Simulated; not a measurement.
# Ga8Na2, PBE: a self-consistent calculation at fixed positions

Program: an electronic-structure code (development build), plane waves with its own PAW datasets. The cell is strained, with displaced atoms. It was generated, and needn't be a real material.

## Input

Lengths are in Å, energies in eV and positions fractional. Keys for the starting density, mixing and convergence are left out.

```yaml
crystal:
  lattice:
    - [-0.049263, 8.146759, 0.048926]
    - [4.147969, -0.024632, 0.040179]
    - [2.008135, 1.99178, -5.620665]
  atoms:
    - { symbol: Ga, position: [0.373588, 0.362373, 0.51172] }
    - { symbol: Ga, position: [0.891668, 0.252731, 0.495759] }
    - { symbol: Ga, position: [0.100993, 0.677893, 0.486891] }
    - { symbol: Ga, position: [0.618576, 0.749252, 0.552886] }
    - { symbol: Na, position: [0.006999, 0.948996, 0.026553] }
    - { symbol: Na, position: [0.483248, 0.959578, 0.003709] }
    - { symbol: Ga, position: [0.196951, 0.411028, 0.226688] }
    - { symbol: Ga, position: [0.723401, 0.390093, 0.128536] }
    - { symbol: Ga, position: [0.306666, 0.554754, 0.798902] }
    - { symbol: Ga, position: [0.792115, 0.591089, 0.776927] }
kpoints:
  mp_grid: { grid: [3, 5, 3], shift: [0.0, 0.0, 0.5] }
magnetization:
  spin_polarized: false
scf:
  occupations: { method: fermi_dirac }
  lower_state_search: "off"
hamiltonian:
  pseudopotentials: { kind: paw }
  xc: pbe
basis:
  ecutwfc: 420
```

## Result

- Free energy: -33233.7095 eV per cell, -3323.3710 eV per atom (its zero depends on the PAW datasets)
- Energy extrapolated to zero smearing: -33233.6609 eV per cell
- Valence electrons: 122
- k-points at the start of the run: 23
- Spin: not polarised

Electrons near each atom are the smooth valence density's integral over a sphere (radii in Å: Ga 1.40, Na 1.40). The spheres may overlap, only waves up to 11 Å⁻¹ are summed, and the values aren't ionic charges.

| Atom | Electrons |
|---|---|
| Ga 1 | 12.27 |
| Ga 2 | 12.15 |
| Ga 3 | 12.29 |
| Ga 4 | 12.12 |
| Na 5 | 8.35 |
| Na 6 | 8.33 |
| Ga 7 | 12.37 |
| Ga 8 | 12.25 |
| Ga 9 | 12.35 |
| Ga 10 | 12.73 |

Long-wave Fourier components of the smooth valence density, as its integral over the cell times exp(-iG·r), in electrons:

| h k l | d, Å | Re | Im |
|---|---|---|---|
| 1 0 0 | 7.693 | 2.71 | -0.41 |
| 0 0 1 | 5.652 | -14.4 | 4.43 |
| 1 0 1 | 5.499 | -9.25 | -4.62 |
| 1 0 -1 | 3.974 | 1.75 | 11.5 |
| 0 1 0 | 3.918 | -32.5 | 2.62 |
| 0 1 1 | 3.869 | -6.74 | -4.93 |
| 2 0 0 | 3.846 | -14.2 | 3.33 |
| 2 0 1 | 3.817 | -21.4 | -2.88 |
| 1 -1 0 | 3.672 | 1.52 | 9.71 |
| 1 1 1 | 3.617 | 7.52 | -10.4 |
| 1 1 0 | 3.335 | -0.68 | 4.48 |
| 1 -1 -1 | 3.316 | -4.36 | -20.4 |
| 1 0 2 | 2.990 | 11.7 | 8.72 |
| 2 -1 0 | 2.924 | 13.8 | -11.4 |

This state isn't known to be the ground state.
